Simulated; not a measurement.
# Hg2Gd2Cs2Se6, r2SCAN: a self-consistent calculation at fixed positions

Program: an electronic-structure code (development build), plane waves with its own PAW datasets. The cell is disordered. It was generated, and needn't be a real material.

## Input

Lengths are in Å, energies in eV and positions fractional. Keys for the starting density, mixing and convergence are left out.

```yaml
crystal:
  lattice:
    - [7.838946, -1.806102, -0.674178]
    - [0.127641, 7.942964, -0.175348]
    - [0.361512, 0.836732, 6.05845]
  atoms:
    - { symbol: Hg, position: [0.271059, 0.253952, 0.983548] }
    - { symbol: Hg, position: [0.415818, 0.908884, 0.014811] }
    - { symbol: Gd, position: [0.338386, 0.246959, 0.484282] }
    - { symbol: Gd, position: [0.696754, 0.34714, 0.761028] }
    - { symbol: Cs, position: [0.150794, 0.619562, 0.708247] }
    - { symbol: Cs, position: [0.91454, 0.270995, 0.277083] }
    - { symbol: Se, position: [0.727272, 0.728307, 0.701595] }
    - { symbol: Se, position: [0.753253, 0.98343, 0.920587] }
    - { symbol: Se, position: [0.059493, 0.00936, 0.774375] }
    - { symbol: Se, position: [0.659671, 0.87179, 0.320799] }
    - { symbol: Se, position: [0.504923, 0.559153, 0.010311] }
    - { symbol: Se, position: [0.029596, 0.742402, 0.182958] }
kpoints:
  mp_grid: { grid: [3, 3, 3], shift: [0.5, 0.5, 0.0] }
magnetization:
  spin_polarized: false
scf:
  occupations: { method: fermi_dirac }
  lower_state_search: standard
hamiltonian:
  pseudopotentials: { kind: paw }
  xc: r2scan
basis:
  ecutwfc: 500
```

## Result

- Free energy: -90573.9595 eV per cell, -7547.8300 eV per atom (its zero depends on the PAW datasets)
- Energy extrapolated to zero smearing: -90573.7973 eV per cell
- Valence electrons: 190
- k-points at the start of the run: 14
- Spin: not polarised

Electrons near each atom are the smooth valence density's integral over a sphere (radii in Å: Hg 1.40, Gd 1.40, Cs 1.40, Se 1.40). The spheres may overlap, only waves up to 11 Å⁻¹ are summed, and the values aren't ionic charges.

| Atom | Electrons |
|---|---|
| Hg 1 | 18.68 |
| Hg 2 | 18.55 |
| Gd 3 | 15.82 |
| Gd 4 | 15.86 |
| Cs 5 | 6.72 |
| Cs 6 | 6.71 |
| Se 7 | 14.98 |
| Se 8 | 15.05 |
| Se 9 | 14.94 |
| Se 10 | 14.94 |
| Se 11 | 14.91 |
| Se 12 | 14.84 |

Long-wave Fourier components of the smooth valence density, as its integral over the cell times exp(-iG·r), in electrons:

| h k l | d, Å | Re | Im |
|---|---|---|---|
| 1 0 0 | 7.895 | -17.6 | 6.24 |
| 0 1 0 | 7.731 | 23.3 | 6.90 |
| 1 -1 0 | 6.181 | 36.9 | -0.82 |
| 0 0 1 | 6.082 | 42.9 | 21.3 |
| 0 1 1 | 5.049 | 23.8 | 7.38 |
| 1 1 0 | 5.039 | -20.2 | 6.89 |
| 1 0 -1 | 4.897 | -0.59 | -11.0 |
| 1 0 1 | 4.743 | -25.6 | -8.05 |
| 1 -1 -1 | 4.598 | -12.4 | -8.37 |
| 0 1 -1 | 4.550 | -1.84 | 9.95 |
| 1 -1 1 | 4.113 | 9.88 | 25.7 |
| 1 1 1 | 3.976 | 21.9 | 11.7 |
| 2 0 0 | 3.947 | -18.2 | -8.46 |
| 0 2 0 | 3.865 | -20.7 | 22.4 |

This state isn't known to be the ground state.
